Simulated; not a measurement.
# SrF6Al, PBE: a self-consistent calculation at fixed positions

Program: an electronic-structure code (development build), plane waves with its own PAW datasets. The cell is a known structure type with other elements put in, then strained and with its atoms displaced. It was generated, and needn't be a real material.

## Input

Lengths are in Å, energies in eV and positions fractional. Keys for the starting density, mixing and convergence are left out.

```yaml
crystal:
  lattice:
    - [3.58046, 2.064139, 2.299327]
    - [-3.545829, 2.035289, 2.271398]
    - [-0.00767, -4.104909, 2.29028]
  atoms:
    - { symbol: Sr, position: [0.507673, 0.474996, 0.503279] }
    - { symbol: F, position: [0.23956, 0.892418, 0.25437] }
    - { symbol: F, position: [0.29506, 0.262464, 0.885192] }
    - { symbol: F, position: [0.891658, 0.23881, 0.25939] }
    - { symbol: F, position: [0.756702, 0.133249, 0.741647] }
    - { symbol: F, position: [0.105672, 0.740941, 0.755827] }
    - { symbol: F, position: [0.725548, 0.701758, 0.073939] }
    - { symbol: Al, position: [0.022713, 0.012328, 0.989144] }
kpoints:
  mp_grid: { grid: [4, 4, 4], shift: [0.0, 0.0, 0.5] }
magnetization:
  spin_polarized: false
scf:
  occupations: { method: fermi_dirac, width: 0.0378 }
  lower_state_search: "off"
hamiltonian:
  pseudopotentials: { kind: paw }
  xc: pbe
total_charge: 1
basis:
  ecutwfc: 420
```

## Result

- Free energy: -8941.6942 eV per cell, -1117.7118 eV per atom (its zero depends on the PAW datasets)
- Energy extrapolated to zero smearing: -8941.6616 eV per cell
- Valence electrons: 54
- k-points at the start of the run: 32
- Spin: not polarised

Electrons near each atom are the smooth valence density's integral over a sphere (radii in Å: Sr 1.40, F 0.96, Al 1.40). The spheres may overlap, only waves up to 11 Å⁻¹ are summed, and the values aren't ionic charges.

| Atom | Electrons |
|---|---|
| Sr 1 | 7.90 |
| F 2 | 6.64 |
| F 3 | 6.64 |
| F 4 | 6.61 |
| F 5 | 6.62 |
| F 6 | 6.65 |
| F 7 | 6.53 |
| Al 8 | 5.29 |

Long-wave Fourier components of the smooth valence density, as its integral over the cell times exp(-iG·r), in electrons:

| h k l | d, Å | Re | Im |
|---|---|---|---|
| 1 0 0 | 4.609 | 2.37 | 0.38 |
| 0 0 1 | 4.585 | 4.29 | 1.58 |
| 0 1 0 | 4.560 | 1.49 | -2.15 |
| 1 0 -1 | 3.568 | 2.16 | 0.86 |
| 1 -1 0 | 3.563 | 2.87 | -3.59 |
| 0 1 -1 | 3.543 | 1.15 | 3.08 |
| 1 0 1 | 3.005 | 4.86 | -0.65 |
| 1 1 0 | 2.994 | 9.76 | -0.11 |
| 0 1 1 | 2.993 | 5.43 | 0.95 |
| 1 -1 -1 | 2.814 | 4.26 | -1.12 |
| 1 -1 1 | 2.812 | 5.54 | -1.13 |
| 1 1 -1 | 2.806 | 5.35 | 0.23 |
| 2 0 0 | 2.305 | -11.9 | 0.52 |
| 0 0 2 | 2.292 | -11.6 | 1.43 |

This state isn't known to be the ground state.
